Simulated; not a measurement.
# Ir4C8Tb4, r2SCAN: a self-consistent calculation at fixed positions

Program: an electronic-structure code (development build), plane waves with its own PAW datasets. The cell is a known structure type with other elements put in, then strained and with its atoms displaced. It was generated, and needn't be a real material.

## Input

Lengths are in Å, energies in eV and positions fractional. Keys for the starting density, mixing and convergence are left out.

```yaml
crystal:
  lattice:
    - [3.834079, -0.013869, -0.000972]
    - [-0.013869, 3.886074, -0.022545]
    - [-0.003779, -0.087665, 15.113588]
  atoms:
    - { symbol: Ir, position: [0.145531, 0.159269, 0.588862] }
    - { symbol: Ir, position: [0.87986, 0.126673, 0.351449] }
    - { symbol: Ir, position: [0.850152, 0.809702, 0.099405] }
    - { symbol: Ir, position: [0.155161, 0.843328, 0.839754] }
    - { symbol: C, position: [0.142034, 0.174831, 0.460533] }
    - { symbol: C, position: [0.823157, 0.180331, 0.204584] }
    - { symbol: C, position: [0.862025, 0.864021, 0.962512] }
    - { symbol: C, position: [0.155915, 0.821882, 0.718609] }
    - { symbol: C, position: [0.125675, 0.610372, 0.627972] }
    - { symbol: C, position: [0.365953, 0.161359, 0.393471] }
    - { symbol: C, position: [0.878126, 0.375092, 0.141035] }
    - { symbol: C, position: [0.639988, 0.865187, 0.884362] }
    - { symbol: Tb, position: [0.340183, 0.33497, 0.987724] }
    - { symbol: Tb, position: [0.624937, 0.362408, 0.751179] }
    - { symbol: Tb, position: [0.635711, 0.636245, 0.505031] }
    - { symbol: Tb, position: [0.32385, 0.677212, 0.244988] }
kpoints:
  mp_grid: { grid: [5, 5, 2], shift: [0.0, 0.0, 0.0] }
magnetization:
  spin_polarized: false
scf:
  occupations: { method: fermi_dirac }
  lower_state_search: standard
hamiltonian:
  pseudopotentials: { kind: paw }
  xc: r2scan
basis:
  ecutwfc: 500
```

## Result

- Free energy: -89616.1329 eV per cell, -5601.0083 eV per atom (its zero depends on the PAW datasets)
- Energy extrapolated to zero smearing: -89615.9401 eV per cell
- Valence electrons: 176
- k-points at the start of the run: 26
- Spin: not polarised

Electrons near each atom are the smooth valence density's integral over a sphere (radii in Å: Ir 1.40, C 1.06, Tb 1.40). The spheres may overlap, only waves up to 11 Å⁻¹ are summed, and the values aren't ionic charges.

| Atom | Electrons |
|---|---|
| Ir 1 | 16.68 |
| Ir 2 | 16.57 |
| Ir 3 | 16.64 |
| Ir 4 | 16.82 |
| C 5 | 4.61 |
| C 6 | 4.47 |
| C 7 | 4.12 |
| C 8 | 4.11 |
| C 9 | 4.14 |
| C 10 | 4.45 |
| C 11 | 4.74 |
| C 12 | 4.23 |
| Tb 13 | 16.82 |
| Tb 14 | 16.85 |
| Tb 15 | 16.86 |
| Tb 16 | 16.83 |

Long-wave Fourier components of the smooth valence density, as its integral over the cell times exp(-iG·r), in electrons:

| h k l | d, Å | Re | Im |
|---|---|---|---|
| 0 0 1 | 15.113 | -0.99 | 1.78 |
| 0 0 2 | 7.556 | 0.75 | 0.89 |
| 0 0 3 | 5.038 | -7.05 | 2.24 |
| 0 1 0 | 3.886 | 0.34 | 2.07 |
| 1 0 0 | 3.834 | 5.11 | -5.12 |
| 0 0 4 | 3.778 | 14.2 | -16.7 |
| 0 1 -1 | 3.774 | -8.32 | 14.5 |
| 0 1 1 | 3.753 | 7.22 | 7.60 |
| 1 0 -1 | 3.717 | -9.17 | 0.98 |
| 1 0 1 | 3.716 | 8.13 | -10.6 |
| 0 1 -2 | 3.472 | -4.10 | -17.0 |
| 0 1 2 | 3.439 | 3.51 | 4.99 |
| 1 0 -2 | 3.420 | -4.28 | 7.45 |
| 1 0 2 | 3.418 | 2.57 | -4.42 |

This state isn't known to be the ground state.
